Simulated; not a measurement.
# LiBr, B3LYP: a self-consistent calculation at fixed positions

Program: an electronic-structure code (development build), plane waves with its own PAW datasets. The cell is strained, with displaced atoms. It was generated, and needn't be a real material.

## Input

Lengths are in Å, energies in eV and positions fractional. Keys for the starting density, mixing and convergence are left out.

```yaml
crystal:
  lattice:
    - [0.011856, 2.683522, 2.720093]
    - [2.65829, 0.05217, 2.679779]
    - [2.74056, 2.725478, -0.0301]
  atoms:
    - { symbol: Li, position: [0.964958, 0.034002, 0.003919] }
    - { symbol: Br, position: [0.498444, 0.493962, 0.511101] }
kpoints:
  mp_grid: { grid: [4, 4, 3], shift: [0, 0, 0] }
magnetization:
  spin_polarized: false
scf:
  occupations: { method: cold, width: 0.04 }
hamiltonian:
  pseudopotentials: { kind: paw }
  xc: b3lyp
basis:
  ecutwfc: 420
```

## Result

The hybrid ran on the mesh above. Its free energy and density were then corrected to a 6×6×6 mesh, by adding the change that a BLYP run showed between the two meshes.

- Free energy: -3002.6450 eV per cell, -1501.3225 eV per atom (its zero depends on the PAW datasets)
- Valence electrons: 10
- k-points at the start of the run: 26
- Spin: not polarised

Electrons near each atom are the smooth valence density's integral over a sphere (radii in Å: Li 1.40, Br 1.40). The spheres may overlap, only waves up to 11 Å⁻¹ are summed, and the values aren't ionic charges.

| Atom | Electrons |
|---|---|
| Li 1 | 2.62 |
| Br 2 | 6.20 |

Long-wave Fourier components of the smooth valence density, as its integral over the cell times exp(-iG·r), in electrons:

| h k l | d, Å | Re | Im |
|---|---|---|---|
| 0 0 1 | 3.172 | -1.35 | 0.18 |
| 1 1 1 | 3.126 | -1.29 | 0.04 |
| 1 0 0 | 3.106 | -1.30 | 0.39 |
| 0 1 0 | 3.045 | -1.20 | -0.52 |
| 1 1 0 | 2.714 | 4.08 | 0.12 |
| 0 1 1 | 2.692 | 3.97 | -0.48 |
| 1 0 1 | 2.677 | 3.95 | 0.20 |
| 1 0 -1 | 1.937 | 2.03 | 0.41 |
| 1 1 2 | 1.932 | 2.06 | -0.12 |
| 2 1 1 | 1.910 | 1.98 | 0.29 |
| 0 1 -1 | 1.902 | 1.96 | -0.22 |
| 1 2 1 | 1.887 | 1.91 | -0.33 |
| 1 -1 0 | 1.866 | 1.76 | 0.59 |
| 0 1 2 | 1.651 | 1.23 | -0.33 |

This state isn't known to be the ground state.
